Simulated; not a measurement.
# Au2P2Na4, Hartree-Fock: a self-consistent calculation at fixed positions

Program: an electronic-structure code (development build), plane waves with its own PAW datasets. The cell is a known structure type with other elements put in, at an estimated volume. It was generated, and needn't be a real material.

## Input

Lengths are in Å, energies in eV and positions fractional. Keys for the starting density, mixing and convergence are left out.

```yaml
crystal:
  lattice:
    - [4.430358, 3.347552, 0.0]
    - [4.430358, -3.347552, 0.0]
    - [0.0, 0.0, -5.584234]
  atoms:
    - { symbol: Au, position: [0.5, 0.5, 0.0] }
    - { symbol: Au, position: [0.5, 0.5, 0.5] }
    - { symbol: P, position: [0.25211, 0.74789, 0.75] }
    - { symbol: P, position: [0.74789, 0.25211, 0.25] }
    - { symbol: Na, position: [0.68271, 0.97299, 0.75] }
    - { symbol: Na, position: [0.31729, 0.02701, 0.25] }
    - { symbol: Na, position: [0.97299, 0.68271, 0.25] }
    - { symbol: Na, position: [0.02701, 0.31729, 0.75] }
kpoints:
  mp_grid: { grid: [2, 2, 2], shift: [0, 0, 0] }
magnetization:
  spin_polarized: false
scf:
  occupations: { method: fermi_dirac }
hamiltonian:
  pseudopotentials: { kind: paw }
  xc: hf
basis:
  ecutwfc: 420
```

## Result

The hybrid ran on the mesh above. Its free energy and density were then corrected to a 4×4×3 mesh, by adding the change that a PBE run showed between the two meshes.

- Free energy: -33430.8523 eV per cell, -4178.8565 eV per atom (its zero depends on the PAW datasets)
- Valence electrons: 84
- k-points at the start of the run: 6
- Spin: not polarised

Electrons near each atom are the smooth valence density's integral over a sphere (radii in Å: Au 1.40, P 1.39, Na 1.40). The spheres may overlap, only waves up to 11 Å⁻¹ are summed, and the values aren't ionic charges.

| Atom | Electrons |
|---|---|
| Au 1 | 18.44 |
| Au 2 | 18.44 |
| P 3 | 5.23 |
| P 4 | 5.23 |
| Na 5 | 8.24 |
| Na 6 | 8.24 |
| Na 7 | 8.24 |
| Na 8 | 8.24 |

Long-wave Fourier components of the smooth valence density, as its integral over the cell times exp(-iG·r), in electrons:

| h k l | d, Å | Re | Im |
|---|---|---|---|
| 0 1 0 | 5.342 | -23.3 | 0.00 |
| 1 0 0 | 5.342 | -23.3 | 0.00 |
| 1 1 0 | 4.430 | 20.0 | 0.00 |
| 0 1 1 | 3.860 | 4.98 | 0.00 |
| 0 1 -1 | 3.860 | -4.98 | 0.00 |
| 1 0 1 | 3.860 | -4.98 | 0.00 |
| 1 0 -1 | 3.860 | 4.98 | 0.00 |
| 1 -1 0 | 3.348 | 14.1 | 0.00 |
| 1 -1 1 | 2.871 | -25.2 | 0.00 |
| 1 -1 -1 | 2.871 | 25.2 | 0.00 |
| 0 0 2 | 2.792 | -6.86 | 0.00 |
| 1 2 0 | 2.702 | -36.8 | 0.00 |
| 2 1 0 | 2.702 | -36.8 | 0.00 |
| 0 2 0 | 2.671 | 22.1 | 0.00 |

This state isn't known to be the ground state.
